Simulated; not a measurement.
# S4Ge4, r2SCAN: a self-consistent calculation at fixed positions

Program: an electronic-structure code (development build), plane waves with its own PAW datasets. The cell is a crystal's, with a point defect. It was generated, and needn't be a real material.

## Input

Lengths are in Å, energies in eV and positions fractional. Keys for the starting density, mixing and convergence are left out.

```yaml
crystal:
  lattice:
    - [3.620096, -0.08825, 0.023753]
    - [-0.245966, 10.100502, -0.036909]
    - [-0.031783, -0.011862, 3.584446]
  atoms:
    - { symbol: S, position: [0.062935, 0.129696, 0.90063] }
    - { symbol: Ge, position: [0.457923, 0.604573, 0.560695] }
    - { symbol: Ge, position: [0.943376, 0.886686, 0.993967] }
    - { symbol: Ge, position: [0.575081, 0.384478, 0.426874] }
    - { symbol: Ge, position: [0.059593, 0.358027, 0.045746] }
    - { symbol: S, position: [0.472504, 0.864081, 0.463507] }
    - { symbol: S, position: [0.916635, 0.634677, 0.97277] }
    - { symbol: S, position: [0.462638, 0.154484, 0.589031] }
kpoints:
  mp_grid: { grid: [5, 2, 5], shift: [0.0, 0.0, 0.5] }
magnetization:
  spin_polarized: false
scf:
  occupations: { method: fermi_dirac, width: 0.0426 }
  lower_state_search: "off"
hamiltonian:
  pseudopotentials: { kind: paw }
  xc: r2scan
basis:
  ecutwfc: 500
```

## Result

- Free energy: -20831.4789 eV per cell, -2603.9349 eV per atom (its zero depends on the PAW datasets)
- Energy extrapolated to zero smearing: -20831.4757 eV per cell
- Valence electrons: 80
- k-points at the start of the run: 26
- Spin: not polarised

Electrons near each atom are the smooth valence density's integral over a sphere (radii in Å: S 1.32, Ge 1.40). The spheres may overlap, only waves up to 11 Å⁻¹ are summed, and the values aren't ionic charges.

| Atom | Electrons |
|---|---|
| S 1 | 5.90 |
| Ge 2 | 13.13 |
| Ge 3 | 12.90 |
| Ge 4 | 13.44 |
| Ge 5 | 13.27 |
| S 6 | 5.42 |
| S 7 | 5.49 |
| S 8 | 5.83 |

Long-wave Fourier components of the smooth valence density, as its integral over the cell times exp(-iG·r), in electrons:

| h k l | d, Å | Re | Im |
|---|---|---|---|
| 0 1 0 | 10.091 | -12.0 | -2.67 |
| 0 2 0 | 5.046 | 0.66 | 15.4 |
| 1 0 0 | 3.617 | -0.54 | 0.86 |
| 0 0 1 | 3.584 | 1.20 | 0.12 |
| 1 -1 0 | 3.459 | 15.2 | 2.02 |
| 0 1 -1 | 3.385 | 17.2 | -4.25 |
| 0 1 1 | 3.370 | 7.09 | 3.49 |
| 0 3 0 | 3.364 | 8.23 | 5.69 |
| 1 1 0 | 3.353 | 9.63 | 0.04 |
| 1 -2 0 | 3.010 | 3.34 | -12.0 |
| 0 2 -1 | 2.932 | -16.8 | 13.0 |
| 0 2 1 | 2.913 | 10.3 | 13.9 |
| 1 2 0 | 2.874 | -9.49 | 14.5 |
| 1 0 -1 | 2.549 | 35.3 | 0.40 |

This state isn't known to be the ground state.
